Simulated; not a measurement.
# Ru2Sb4, r2SCAN with spin-orbit coupling: a self-consistent calculation at fixed positions

Program: an electronic-structure code (development build), plane waves with its own PAW datasets. The cell matches entry 9009915 of the Crystallography Open Database, at 0.976 times its volume per atom.

## Input

Lengths are in Å, energies in eV and positions fractional. Keys for the starting density, mixing and convergence are left out.

```yaml
crystal:
  lattice:
    - [5.902547, 0.0, 0.0]
    - [0.0, 6.619512, 0.0]
    - [0.0, 0.0, 3.152904]
  atoms:
    - { symbol: Ru, position: [0.0, 0.0, 0.0] }
    - { symbol: Ru, position: [0.5, 0.5, 0.5] }
    - { symbol: Sb, position: [0.1812, 0.359, 0.0] }
    - { symbol: Sb, position: [0.8188, 0.641, 0.0] }
    - { symbol: Sb, position: [0.6812, 0.141, 0.5] }
    - { symbol: Sb, position: [0.3188, 0.859, 0.5] }
kpoints:
  mp_grid: { grid: [3, 3, 6], shift: [0.5, 0.5, 0.5] }
magnetization:
  noncollinear: true
  spin_orbit: true
scf:
  occupations: { method: fermi_dirac }
hamiltonian:
  pseudopotentials: { kind: paw_fr }
  xc: r2scan
basis:
  ecutwfc: 500
```

## Result

- Free energy: -37723.3476 eV per cell, -6287.2246 eV per atom (its zero depends on the PAW datasets)
- Energy extrapolated to zero smearing: -37723.3418 eV per cell
- Valence electrons: 92
- k-points at the start of the run: 12
- Spin: spinor wavefunctions, with every site's spin moment under 0.01 μB

Electrons near each atom are the smooth valence density's integral over a sphere (radii in Å: Ru 1.40, Sb 1.40). The spheres may overlap, only waves up to 11 Å⁻¹ are summed, and the values aren't ionic charges.

| Atom | Electrons |
|---|---|
| Ru 1 | 15.41 |
| Ru 2 | 15.41 |
| Sb 3 | 13.29 |
| Sb 4 | 13.29 |
| Sb 5 | 13.29 |
| Sb 6 | 13.29 |

Long-wave Fourier components of the smooth valence density, as its integral over the cell times exp(-iG·r), in electrons:

| h k l | d, Å | Re | Im |
|---|---|---|---|
| 1 1 0 | 4.405 | 13.1 | 0.00 |
| 1 -1 0 | 4.405 | 13.1 | 0.00 |
| 0 2 0 | 3.310 | 13.4 | 0.00 |
| 2 0 0 | 2.951 | -3.63 | 0.00 |
| 1 2 0 | 2.887 | 30.4 | 0.00 |
| 1 -2 0 | 2.887 | -30.4 | 0.00 |
| 0 1 1 | 2.846 | -3.02 | 0.00 |
| 0 1 -1 | 2.846 | -3.02 | 0.00 |
| 1 0 1 | 2.781 | 32.2 | 0.00 |
| 1 0 -1 | 2.781 | 32.2 | 0.00 |
| 2 1 0 | 2.696 | -19.0 | 0.00 |
| 2 -1 0 | 2.696 | 19.0 | 0.00 |
| 1 1 1 | 2.564 | -21.7 | 0.00 |
| 1 1 -1 | 2.564 | -21.7 | 0.00 |

This state isn't known to be the ground state.
